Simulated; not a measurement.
# Mn4Sn4, a composed functional: a self-consistent calculation at fixed positions

Program: an electronic-structure code (development build), plane waves with its own PAW datasets. The cell is a known structure type with other elements put in, then strained and with its atoms displaced. It was generated, and needn't be a real material.

## Input

Lengths are in Å, energies in eV and positions fractional. Keys for the starting density, mixing and convergence are left out.

```yaml
crystal:
  lattice:
    - [5.034702, 0.000295, -0.000948]
    - [0.000295, 5.035056, -0.001571]
    - [-0.000948, -0.001571, 5.038931]
  atoms:
    - { symbol: Mn, position: [0.137903, 0.146661, 0.136359] }
    - { symbol: Mn, position: [0.316478, 0.859999, 0.662411] }
    - { symbol: Mn, position: [0.638838, 0.386235, 0.904719] }
    - { symbol: Mn, position: [0.859024, 0.633422, 0.366283] }
    - { symbol: Sn, position: [0.832657, 0.860409, 0.822315] }
    - { symbol: Sn, position: [0.67333, 0.134601, 0.327956] }
    - { symbol: Sn, position: [0.344368, 0.632129, 0.173801] }
    - { symbol: Sn, position: [0.129209, 0.358784, 0.636903] }
kpoints:
  mp_grid: { grid: [4, 4, 4], shift: [0.5, 0.5, 0.5] }
magnetization:
  spin_polarized: false
scf:
  occupations: { method: cold, width: 0.1094 }
  lower_state_search: "off"
hamiltonian:
  pseudopotentials: { kind: paw }
  xc: { exchange: b88, correlation: lda }
basis:
  ecutwfc: 420
```

## Result

- Free energy: -40126.4831 eV per cell, -5015.8104 eV per atom (its zero depends on the PAW datasets)
- Energy extrapolated to zero smearing: -40126.4830 eV per cell
- Valence electrons: 116
- k-points at the start of the run: 32
- Spin: not polarised

Electrons near each atom are the smooth valence density's integral over a sphere (radii in Å: Mn 1.40, Sn 1.40). The spheres may overlap, only waves up to 11 Å⁻¹ are summed, and the values aren't ionic charges.

| Atom | Electrons |
|---|---|
| Mn 1 | 14.67 |
| Mn 2 | 14.62 |
| Mn 3 | 14.77 |
| Mn 4 | 14.83 |
| Sn 5 | 12.63 |
| Sn 6 | 12.62 |
| Sn 7 | 12.66 |
| Sn 8 | 12.65 |

Long-wave Fourier components of the smooth valence density, as its integral over the cell times exp(-iG·r), in electrons:

| h k l | d, Å | Re | Im |
|---|---|---|---|
| 0 0 1 | 5.039 | 1.32 | -2.39 |
| 0 1 0 | 5.035 | -2.45 | 0.64 |
| 1 0 0 | 5.035 | 4.87 | 0.46 |
| 0 1 -1 | 3.563 | 4.23 | -11.2 |
| 1 0 -1 | 3.562 | -8.57 | 3.38 |
| 1 0 1 | 3.561 | -3.91 | -0.14 |
| 0 1 1 | 3.561 | -5.61 | -5.44 |
| 1 1 0 | 3.560 | 2.52 | -5.81 |
| 1 -1 0 | 3.560 | 1.13 | -3.24 |
| 1 1 -1 | 2.909 | 15.6 | -3.00 |
| 1 -1 1 | 2.908 | 18.7 | -2.90 |
| 1 -1 -1 | 2.907 | 13.9 | -0.62 |
| 1 1 1 | 2.907 | 19.9 | -1.16 |
| 0 0 2 | 2.519 | -16.2 | -0.90 |

This state isn't known to be the ground state.
